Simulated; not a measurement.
# Hf4P4, r2SCAN: a self-consistent calculation at fixed positions

Program: an electronic-structure code (development build), plane waves with its own PAW datasets. The cell is a known structure type with other elements put in, at an estimated volume. It was generated, and needn't be a real material.

## Input

Lengths are in Å, energies in eV and positions fractional. Keys for the starting density, mixing and convergence are left out.

```yaml
crystal:
  lattice:
    - [1.87971, 3.255752, 0.0]
    - [-1.87971, 3.255752, 0.0]
    - [0.0, 0.0, 12.716208]
  atoms:
    - { symbol: Hf, position: [0.33333, 0.33334, 0.117] }
    - { symbol: Hf, position: [0.66666, 0.66667, 0.617] }
    - { symbol: Hf, position: [0.33333, 0.33334, 0.383] }
    - { symbol: Hf, position: [0.66667, 0.66667, 0.883] }
    - { symbol: P, position: [0.0, 0.0, 0.0] }
    - { symbol: P, position: [0.0, 0.0, 0.5] }
    - { symbol: P, position: [0.66667, 0.66666, 0.25] }
    - { symbol: P, position: [0.33334, 0.33333, 0.75] }
kpoints:
  mp_grid: { grid: [6, 6, 2], shift: [0.0, 0.0, 0.5] }
magnetization:
  spin_polarized: false
scf:
  occupations: { method: fermi_dirac, width: 0.0539 }
  lower_state_search: "off"
hamiltonian:
  pseudopotentials: { kind: paw }
  xc: r2scan
basis:
  ecutwfc: 500
```

## Result

- Free energy: -65980.0483 eV per cell, -8247.5060 eV per atom (its zero depends on the PAW datasets)
- Energy extrapolated to zero smearing: -65980.0385 eV per cell
- Valence electrons: 124
- k-points at the start of the run: 7
- Spin: not polarised

Electrons near each atom are the smooth valence density's integral over a sphere (radii in Å: Hf 1.40, P 1.39). The spheres may overlap, only waves up to 11 Å⁻¹ are summed, and the values aren't ionic charges.

| Atom | Electrons |
|---|---|
| Hf 1 | 23.91 |
| Hf 2 | 23.91 |
| Hf 3 | 23.91 |
| Hf 4 | 23.91 |
| P 5 | 4.95 |
| P 6 | 4.95 |
| P 7 | 4.70 |
| P 8 | 4.70 |

Long-wave Fourier components of the smooth valence density, as its integral over the cell times exp(-iG·r), in electrons:

| h k l | d, Å | Re | Im |
|---|---|---|---|
| 0 0 2 | 6.358 | 9.33 | 0.00 |
| 0 1 0 | 3.256 | -34.3 | 0.00 |
| 1 1 0 | 3.256 | -34.3 | 0.00 |
| 1 0 0 | 3.256 | -34.3 | 0.00 |
| 0 0 4 | 3.179 | -62.1 | 0.00 |
| 0 1 1 | 3.154 | -38.1 | 0.00 |
| 0 1 -1 | 3.154 | 38.1 | 0.00 |
| 1 1 1 | 3.154 | 38.1 | 0.00 |
| 1 1 -1 | 3.154 | -38.1 | 0.00 |
| 1 0 1 | 3.154 | -38.1 | 0.00 |
| 1 0 -1 | 3.154 | 38.1 | 0.00 |
| 0 1 2 | 2.898 | 1.62 | 0.00 |
| 0 1 -2 | 2.898 | 1.62 | 0.00 |
| 1 1 2 | 2.898 | 1.62 | 0.00 |

This state isn't known to be the ground state.
